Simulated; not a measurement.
# PtSe2, a composed functional: a self-consistent calculation at fixed positions

Program: an electronic-structure code (development build), plane waves with its own PAW datasets. The cell is a known structure type with other elements put in, then strained and with its atoms displaced. It was generated, and needn't be a real material.

## Input

Lengths are in Å, energies in eV and positions fractional. Keys for the starting density, mixing and convergence are left out.

```yaml
crystal:
  lattice:
    - [3.382708, 2.074364, 0.009769]
    - [3.343971, -2.011173, 0.031505]
    - [-0.032415, 0.02497, -4.71582]
  atoms:
    - { symbol: Pt, position: [0.992229, 0.022518, 0.980297] }
    - { symbol: Se, position: [0.703584, 0.706239, 0.745655] }
    - { symbol: Se, position: [0.319297, 0.310633, 0.279094] }
kpoints:
  mp_grid: { grid: [5, 5, 4], shift: [0.0, 0.5, 0.5] }
magnetization:
  spin_polarized: false
scf:
  occupations: { method: fermi_dirac, width: 0.0535 }
  lower_state_search: "off"
hamiltonian:
  pseudopotentials: { kind: paw }
  xc: { exchange: r2scan, correlation: pbesol }
basis:
  ecutwfc: 500
```

## Result

- Free energy: -23518.8665 eV per cell, -7839.6222 eV per atom (its zero depends on the PAW datasets)
- Energy extrapolated to zero smearing: -23518.8617 eV per cell
- Valence electrons: 50
- k-points at the start of the run: 50
- Spin: not polarised

Electrons near each atom are the smooth valence density's integral over a sphere (radii in Å: Pt 1.40, Se 1.40). The spheres may overlap, only waves up to 11 Å⁻¹ are summed, and the values aren't ionic charges.

| Atom | Electrons |
|---|---|
| Pt 1 | 16.99 |
| Se 2 | 15.10 |
| Se 3 | 14.92 |

Long-wave Fourier components of the smooth valence density, as its integral over the cell times exp(-iG·r), in electrons:

| h k l | d, Å | Re | Im |
|---|---|---|---|
| 0 0 1 | 4.715 | 11.5 | 1.97 |
| 1 0 0 | 3.521 | 3.86 | 1.20 |
| 0 1 0 | 3.462 | 4.47 | -1.31 |
| 1 1 0 | 3.363 | -5.80 | 1.13 |
| 1 0 1 | 2.825 | -8.30 | 4.54 |
| 1 0 -1 | 2.818 | 30.2 | -0.66 |
| 0 1 -1 | 2.812 | 30.0 | -2.20 |
| 0 1 1 | 2.770 | -8.46 | 2.25 |
| 1 1 -1 | 2.755 | -1.59 | -1.59 |
| 1 1 1 | 2.721 | 24.0 | -2.57 |
| 0 0 2 | 2.358 | -9.50 | 4.78 |
| 1 -1 0 | 2.042 | 22.4 | 0.97 |
| 2 1 0 | 1.981 | 19.4 | -2.86 |
| 0 1 -2 | 1.963 | 7.48 | -2.20 |

This state isn't known to be the ground state.
